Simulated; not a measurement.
# Ag, r2SCAN: a self-consistent calculation at fixed positions

Program: an electronic-structure code (development build), plane waves with its own PAW datasets. The system is an isolated atom, molecule or cluster in a periodic box.

## Input

Lengths are in Å, energies in eV and positions fractional. Keys for the starting density, mixing and convergence are left out.

```yaml
crystal:
  lattice:
    - [9.765313, 0.0, 0.0]
    - [0.0, 11.254969, 0.0]
    - [0.0, 0.0, 9.189221]
  atoms:
    - { symbol: Ag, position: [0.213188, 0.451113, 0.134956] }
kpoints:
  mp_grid: { grid: [1, 1, 1], shift: [0.0, 0.0, 0.0] }
magnetization:
  spin_polarized: false
scf:
  occupations: { method: gaussian, width: 0.0197 }
  lower_state_search: "off"
hamiltonian:
  pseudopotentials: { kind: paw }
  xc: r2scan
basis:
  ecutwfc: 500
```

## Result

- Free energy: -7600.7250 eV per cell, -7600.7250 eV per atom (its zero depends on the PAW datasets)
- Energy extrapolated to zero smearing: -7600.7194 eV per cell
- Valence electrons: 19
- k-points at the start of the run: 1
- Spin: not polarised

Electrons near each atom are the smooth valence density's integral over a sphere (radii in Å: Ag 1.40). The spheres may overlap, only waves up to 11 Å⁻¹ are summed, and the values aren't ionic charges.

| Atom | Electrons |
|---|---|
| Ag 1 | 17.81 |

Long-wave Fourier components of the smooth valence density, as its integral over the cell times exp(-iG·r), in electrons:

| h k l | d, Å | Re | Im |
|---|---|---|---|
| 0 1 0 | 11.255 | -17.5 | -5.55 |
| 1 0 0 | 9.765 | 4.16 | -17.7 |
| 0 0 1 | 9.189 | 12.0 | -13.6 |
| 1 1 0 | 7.376 | -9.02 | 15.1 |
| 1 -1 0 | 7.376 | 1.33 | 17.5 |
| 0 1 1 | 7.118 | -15.0 | 9.00 |
| 0 1 -1 | 7.118 | -7.07 | -16.0 |
| 1 0 1 | 6.692 | -10.0 | -14.1 |
| 1 0 -1 | 6.692 | 15.3 | -8.17 |
| 1 1 1 | 5.752 | 5.11 | 16.0 |
| 1 1 -1 | 5.752 | -16.5 | 3.08 |
| 1 -1 1 | 5.752 | 13.4 | 10.1 |
| 1 -1 -1 | 5.752 | -11.7 | 12.0 |
| 0 2 0 | 5.628 | 13.7 | 9.63 |

This state isn't known to be the ground state.
